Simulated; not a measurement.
# H2Te6, PBE with spin-orbit coupling: a self-consistent calculation at fixed positions

Program: an electronic-structure code (development build), plane waves with its own PAW datasets. The cell is a known structure type with other elements put in, at an estimated volume, with no exact symmetry. It was generated, and needn't be a real material.

## Input

Lengths are in Å, energies in eV and positions fractional. Keys for the starting density, mixing and convergence are left out.

```yaml
crystal:
  lattice:
    - [3.2208608, 5.58239329, 0.00266073]
    - [-3.23265869, 5.58920467, -0.00853843]
    - [0.01025659, -0.0031083, 5.91617451]
  atoms:
    - { symbol: H, position: [0.97083, 0.013205, 0.979976] }
    - { symbol: H, position: [0.025318, 0.001148, 0.520833] }
    - { symbol: Te, position: [0.310178, 0.682001, 0.249559] }
    - { symbol: Te, position: [0.34496, 0.993043, 0.765719] }
    - { symbol: Te, position: [0.003973, 0.31835, 0.243474] }
    - { symbol: Te, position: [0.679137, 0.305732, 0.743107] }
    - { symbol: Te, position: [0.692069, 0.982865, 0.256112] }
    - { symbol: Te, position: [0.999733, 0.677324, 0.737433] }
kpoints:
  mp_grid: { grid: [3, 3, 3], shift: [0.5, 0.5, 0.5] }
magnetization:
  noncollinear: true
  spin_orbit: true
scf:
  occupations: { method: fermi_dirac }
hamiltonian:
  pseudopotentials: { kind: paw_fr }
  xc: pbe
basis:
  ecutwfc: 420
```

## Result

- Free energy: -41921.8597 eV per cell, -5240.2325 eV per atom (its zero depends on the PAW datasets)
- Energy extrapolated to zero smearing: -41921.7254 eV per cell
- Valence electrons: 98
- k-points at the start of the run: 14
- Spin: spinor wavefunctions, with every site's spin moment under 0.01 μB

Electrons near each atom are the smooth valence density's integral over a sphere (radii in Å: H 0.66, Te 1.40). The spheres may overlap, only waves up to 11 Å⁻¹ are summed, and the values aren't ionic charges.

| Atom | Electrons |
|---|---|
| H 1 | 0.49 |
| H 2 | 0.49 |
| Te 3 | 13.82 |
| Te 4 | 13.81 |
| Te 5 | 13.81 |
| Te 6 | 13.82 |
| Te 7 | 13.81 |
| Te 8 | 13.81 |

Long-wave Fourier components of the smooth valence density, as its integral over the cell times exp(-iG·r), in electrons:

| h k l | d, Å | Re | Im |
|---|---|---|---|
| 0 0 1 | 5.916 | -0.25 | 0.12 |
| 0 1 0 | 5.593 | 6.74 | 1.39 |
| 1 1 0 | 5.586 | 3.45 | 2.36 |
| 1 0 0 | 5.583 | 5.42 | 0.77 |
| 0 1 -1 | 4.072 | -0.21 | -1.58 |
| 1 0 1 | 4.066 | -1.89 | -4.49 |
| 1 1 -1 | 4.064 | 0.49 | -1.77 |
| 1 1 1 | 4.059 | -1.81 | -3.13 |
| 0 1 1 | 4.057 | 2.32 | -0.03 |
| 1 0 -1 | 4.055 | 0.44 | 1.30 |
| 1 2 0 | 3.228 | -28.2 | -1.42 |
| 1 -1 0 | 3.227 | -29.1 | 1.99 |
| 2 1 0 | 3.223 | -26.6 | 0.88 |
| 0 0 2 | 2.958 | -53.6 | -0.54 |

This state isn't known to be the ground state.
